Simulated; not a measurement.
# Cd2Cr4S8, r2SCAN: a self-consistent calculation at fixed positions

Program: an electronic-structure code (development build), plane waves with its own PAW datasets. The cell is a slab in vacuum. It was generated, and needn't be a real material.

## Input

Lengths are in Å, energies in eV and positions fractional. Keys for the starting density, mixing and convergence are left out.

```yaml
crystal:
  lattice:
    - [7.319734, 0.0, 0.0]
    - [-2.919009, -11.876342, 0.0]
    - [0.0, 0.0, 19.67904443]
  atoms:
    - { symbol: Cd, position: [0.991123, 0.358975, 0.5034354] }
    - { symbol: Cd, position: [0.827119, 0.001584, 0.46757342] }
    - { symbol: Cr, position: [0.287515, 0.90472, 0.56806846] }
    - { symbol: Cr, position: [0.924962, 0.691683, 0.48150239] }
    - { symbol: Cr, position: [0.425521, 0.173303, 0.48428224] }
    - { symbol: Cr, position: [0.420762, 0.682364, 0.48530423] }
    - { symbol: S, position: [0.124494, 0.573385, 0.52383898] }
    - { symbol: S, position: [0.117095, 0.052672, 0.52437794] }
    - { symbol: S, position: [0.226821, 0.814351, 0.44584089] }
    - { symbol: S, position: [0.571365, 0.026538, 0.52773005] }
    - { symbol: S, position: [0.67417, 0.303766, 0.43193154] }
    - { symbol: S, position: [0.747667, 0.811922, 0.44584029] }
    - { symbol: S, position: [0.233849, 0.311934, 0.4330856] }
    - { symbol: S, position: [0.607104, 0.551141, 0.52111089] }
kpoints:
  mp_grid: { grid: [3, 2, 1], shift: [0.5, 0.0, 0.0] }
magnetization:
  spin_polarized: false
scf:
  occupations: { method: fermi_dirac }
  lower_state_search: "off"
hamiltonian:
  pseudopotentials: { kind: paw }
  xc: r2scan
efield:
  axis: 3
  dipole_correction: true
  amplitude: -0.007
basis:
  ecutwfc: 500
```

## Result

- Free energy: -37303.6197 eV per cell, -2664.5443 eV per atom (its zero depends on the PAW datasets)
- Energy extrapolated to zero smearing: -37303.2603 eV per cell
- Valence electrons: 144
- k-points at the start of the run: 4
- Spin: not polarised

Electrons near each atom are the smooth valence density's integral over a sphere (radii in Å: Cd 1.40, Cr 1.40, S 1.32). The spheres may overlap, only waves up to 11 Å⁻¹ are summed, and the values aren't ionic charges.

| Atom | Electrons |
|---|---|
| Cd 1 | 18.62 |
| Cd 2 | 18.97 |
| Cr 3 | 12.78 |
| Cr 4 | 12.97 |
| Cr 5 | 12.87 |
| Cr 6 | 12.87 |
| S 7 | 5.28 |
| S 8 | 5.30 |
| S 9 | 5.18 |
| S 10 | 5.41 |
| S 11 | 5.10 |
| S 12 | 5.40 |
| S 13 | 5.10 |
| S 14 | 5.08 |

Long-wave Fourier components of the smooth valence density, as its integral over the cell times exp(-iG·r), in electrons:

| h k l | d, Å | Re | Im |
|---|---|---|---|
| 0 0 1 | 19.679 | -138 | -7.41 |
| 0 1 0 | 11.876 | 14.8 | 6.68 |
| 0 1 1 | 10.168 | -15.8 | -4.85 |
| 0 1 -1 | 10.168 | -10.9 | -7.57 |
| 0 0 2 | 9.839 | 122 | 13.6 |
| 0 1 2 | 7.577 | 13.3 | 2.98 |
| 0 1 -2 | 7.577 | 5.60 | 6.67 |
| 1 0 0 | 7.108 | 10.1 | -3.38 |
| 1 -1 0 | 6.864 | -11.7 | 5.71 |
| 1 0 1 | 6.685 | -2.54 | 1.14 |
| 1 0 -1 | 6.685 | -18.0 | 3.89 |
| 0 0 3 | 6.560 | -99.0 | -17.9 |
| 1 -1 1 | 6.481 | 15.1 | -12.8 |
| 1 -1 -1 | 6.481 | 6.97 | 0.07 |

This state isn't known to be the ground state.
